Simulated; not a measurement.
# NS2Cl5OSb, PBE: a self-consistent calculation at fixed positions

Program: an electronic-structure code (development build), plane waves with its own PAW datasets. The cell is a crystal's, with a point defect. It was generated, and needn't be a real material.

## Input

Lengths are in Å, energies in eV and positions fractional. Keys for the starting density, mixing and convergence are left out.

```yaml
crystal:
  lattice:
    - [0.003707, -0.029426, 6.916975]
    - [4.593896, -4.002006, 3.477524]
    - [4.554857, 3.960813, -3.472648]
  atoms:
    - { symbol: "N", position: [0.009554, 0.504634, 0.506805] }
    - { symbol: S, position: [0.192495, 0.322541, 0.687934] }
    - { symbol: S, position: [0.810538, 0.698514, 0.312736] }
    - { symbol: Cl, position: [0.311932, 0.703031, 0.303854] }
    - { symbol: O, position: [0.729247, 0.267943, 0.720721] }
    - { symbol: Sb, position: [0.999563, 0.995004, 0.008516] }
    - { symbol: Cl, position: [0.229973, 0.185546, 0.171679] }
    - { symbol: Cl, position: [0.238753, 0.81741, 0.815623] }
    - { symbol: Cl, position: [0.770041, 0.185099, 0.179309] }
    - { symbol: Cl, position: [0.755635, 0.828502, 0.843486] }
kpoints:
  mp_grid: { grid: [4, 3, 3], shift: [0.0, 0.5, 0.0] }
magnetization:
  spin_polarized: false
scf:
  occupations: { method: cold, width: 0.0124 }
hamiltonian:
  pseudopotentials: { kind: paw }
  xc: pbe
total_charge: 2
basis:
  ecutwfc: 420
```

## Result

- Free energy: -14637.9692 eV per cell, -1463.7969 eV per atom (its zero depends on the PAW datasets)
- Energy extrapolated to zero smearing: -14637.9691 eV per cell
- Valence electrons: 71
- k-points at the start of the run: 19
- Spin: not polarised

Electrons near each atom are the smooth valence density's integral over a sphere (radii in Å: N 1.02, S 1.32, Cl 1.28, O 0.95, Sb 1.40). The spheres may overlap, only waves up to 11 Å⁻¹ are summed, and the values aren't ionic charges.

| Atom | Electrons |
|---|---|
| N 1 | 5.40 |
| S 2 | 5.86 |
| S 3 | 5.54 |
| Cl 4 | 6.06 |
| O 5 | 5.18 |
| Sb 6 | 13.33 |
| Cl 7 | 6.07 |
| Cl 8 | 6.03 |
| Cl 9 | 6.15 |
| Cl 10 | 6.13 |

Long-wave Fourier components of the smooth valence density, as its integral over the cell times exp(-iG·r), in electrons:

| h k l | d, Å | Re | Im |
|---|---|---|---|
| 0 1 0 | 6.020 | 12.0 | 0.59 |
| 0 0 1 | 5.967 | 12.4 | -0.75 |
| 1 1 0 | 5.520 | 11.1 | 0.65 |
| 1 0 -1 | 5.515 | 10.5 | 1.62 |
| 1 1 -1 | 5.235 | 18.5 | 0.52 |
| 1 0 0 | 5.192 | 18.5 | 0.07 |
| 0 1 1 | 4.574 | 20.9 | -0.47 |
| 0 1 -1 | 3.966 | 19.3 | -0.18 |
| 2 1 -1 | 3.458 | 11.6 | -0.87 |
| 1 2 0 | 3.456 | 12.9 | -0.73 |
| 1 -1 -1 | 3.441 | 13.4 | 2.34 |
| 1 0 -2 | 3.433 | 13.3 | 1.86 |
| 1 1 1 | 3.424 | 11.0 | 0.26 |
| 1 2 -1 | 3.240 | 2.17 | -0.23 |

This state isn't known to be the ground state.
